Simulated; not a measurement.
# CrDyO3, r2SCAN: a self-consistent calculation at fixed positions

Program: an electronic-structure code (development build), plane waves with its own PAW datasets. The cell is a known structure type with other elements put in, at an estimated volume. It was generated, and needn't be a real material.

## Input

Lengths are in Å, energies in eV and positions fractional. Keys for the starting density, mixing and convergence are left out.

```yaml
crystal:
  lattice:
    - [3.851739, 0.0, 0.0]
    - [0.0, 3.851739, 0.0]
    - [0.0, 0.0, 3.851739]
  atoms:
    - { symbol: Cr, position: [0.5, 0.5, 0.5] }
    - { symbol: Dy, position: [0.0, 0.0, 0.0] }
    - { symbol: O, position: [0.5, 0.5, 0.0] }
    - { symbol: O, position: [0.0, 0.5, 0.5] }
    - { symbol: O, position: [0.5, 0.0, 0.5] }
kpoints:
  mp_grid: { grid: [5, 5, 5], shift: [0.0, 0.0, 0.0] }
magnetization:
  spin_polarized: false
scf:
  occupations: { method: fermi_dirac }
  lower_state_search: "off"
hamiltonian:
  pseudopotentials: { kind: paw }
  xc: r2scan
basis:
  ecutwfc: 500
```

## Result

- Free energy: -15706.9907 eV per cell, -3141.3981 eV per atom (its zero depends on the PAW datasets)
- Energy extrapolated to zero smearing: -15706.7922 eV per cell
- Valence electrons: 52
- k-points at the start of the run: 10
- Spin: not polarised

Electrons near each atom are the smooth valence density's integral over a sphere (radii in Å: Cr 1.40, Dy 1.40, O 0.95). The spheres may overlap, only waves up to 11 Å⁻¹ are summed, and the values aren't ionic charges.

| Atom | Electrons |
|---|---|
| Cr 1 | 14.60 |
| Dy 2 | 17.67 |
| O 3 | 5.74 |
| O 4 | 5.74 |
| O 5 | 5.74 |

Long-wave Fourier components of the smooth valence density, as the integral over the cell of the density times exp(-iG·r), in electrons:

| h k l | d, Å | Re | Im |
|---|---|---|---|
| 0 0 1 | 3.852 | -1.07 | 0.00 |
| 0 1 0 | 3.852 | -1.07 | 0.00 |
| 1 0 0 | 3.852 | -1.07 | 0.00 |
| 0 1 1 | 2.724 | 16.2 | 0.00 |
| 0 1 -1 | 2.724 | 16.2 | 0.00 |
| 1 0 1 | 2.724 | 16.2 | 0.00 |
| 1 0 -1 | 2.724 | 16.2 | 0.00 |
| 1 1 0 | 2.724 | 16.2 | 0.00 |
| 1 -1 0 | 2.724 | 16.2 | 0.00 |
| 1 1 1 | 2.224 | 12.9 | 0.00 |
| 1 1 -1 | 2.224 | 12.9 | 0.00 |
| 1 -1 1 | 2.224 | 12.9 | 0.00 |
| 1 -1 -1 | 2.224 | 12.9 | 0.00 |
| 0 0 2 | 1.926 | 23.1 | 0.00 |

A later search on this cell and these settings reached a state 43 meV per atom lower, so the state above isn't the ground state. Spin polarisation was switched off, and a magnetic state may lie much lower.
